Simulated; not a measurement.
# BaTiO3, a composed functional: a self-consistent calculation at fixed positions

Program: an electronic-structure code (development build), plane waves with its own PAW datasets. The cell is strained, with displaced atoms. It was generated, and needn't be a real material.

## Input

Lengths are in Å, energies in eV and positions fractional. Keys for the starting density, mixing and convergence are left out.

```yaml
crystal:
  lattice:
    - [4.205071, -0.076834, -0.033779]
    - [-0.076834, 4.116327, 0.012532]
    - [-0.033779, 0.012532, 4.091498]
  atoms:
    - { symbol: Ba, position: [6.3e-05, 0.011096, 0.059634] }
    - { symbol: Ti, position: [0.508749, 0.553698, 0.455082] }
    - { symbol: O, position: [0.500287, 0.420526, 0.964511] }
    - { symbol: O, position: [0.944161, 0.529527, 0.491812] }
    - { symbol: O, position: [0.498222, 0.992423, 0.419006] }
kpoints:
  mp_grid: { grid: [3, 3, 3], shift: [0, 0, 0] }
magnetization:
  spin_polarized: false
scf:
  occupations: { method: fermi_dirac }
hamiltonian:
  pseudopotentials: { kind: paw }
  xc:
    exchange: pbe
    correlation: pbe
    exx: [{ coeff: 0.246, omega: 1.17 }, { coeff: 0.135 }]
basis:
  ecutwfc: 420
```

## Result

The hybrid ran on the mesh above. Its free energy and density were then corrected to a 4×5×5 mesh, by adding the change that a PBE run showed between the two meshes.

- Free energy: -10161.3655 eV per cell, -2032.2731 eV per atom (its zero depends on the PAW datasets)
- Valence electrons: 40
- k-points at the start of the run: 14
- Spin: not polarised

Electrons near each atom are the smooth valence density's integral over a sphere (radii in Å: Ba 1.40, Ti 1.40, O 0.95). The spheres may overlap, only waves up to 11 Å⁻¹ are summed, and the values aren't ionic charges.

| Atom | Electrons |
|---|---|
| Ba 1 | 7.44 |
| Ti 2 | 11.62 |
| O 3 | 5.65 |
| O 4 | 5.71 |
| O 5 | 5.75 |

Long-wave Fourier components of the smooth valence density, as its integral over the cell times exp(-iG·r), in electrons:

| h k l | d, Å | Re | Im |
|---|---|---|---|
| 1 0 0 | 4.202 | -8.87 | 2.32 |
| 0 1 0 | 4.114 | -7.34 | 1.22 |
| 0 0 1 | 4.091 | -7.94 | -6.06 |
| 1 -1 0 | 2.996 | 5.77 | -2.14 |
| 1 0 -1 | 2.955 | 4.99 | -3.63 |
| 0 1 1 | 2.909 | 7.18 | -7.74 |
| 1 0 1 | 2.908 | 5.20 | -0.19 |
| 0 1 -1 | 2.893 | 4.70 | -3.38 |
| 1 1 0 | 2.887 | 4.65 | -1.82 |
| 1 -1 -1 | 2.435 | 5.56 | -1.83 |
| 1 -1 1 | 2.399 | 7.17 | -0.95 |
| 1 1 -1 | 2.367 | 8.03 | 4.08 |
| 1 1 1 | 2.351 | 5.50 | 5.12 |
| 2 0 0 | 2.101 | 15.2 | 1.65 |

This state isn't known to be the ground state.
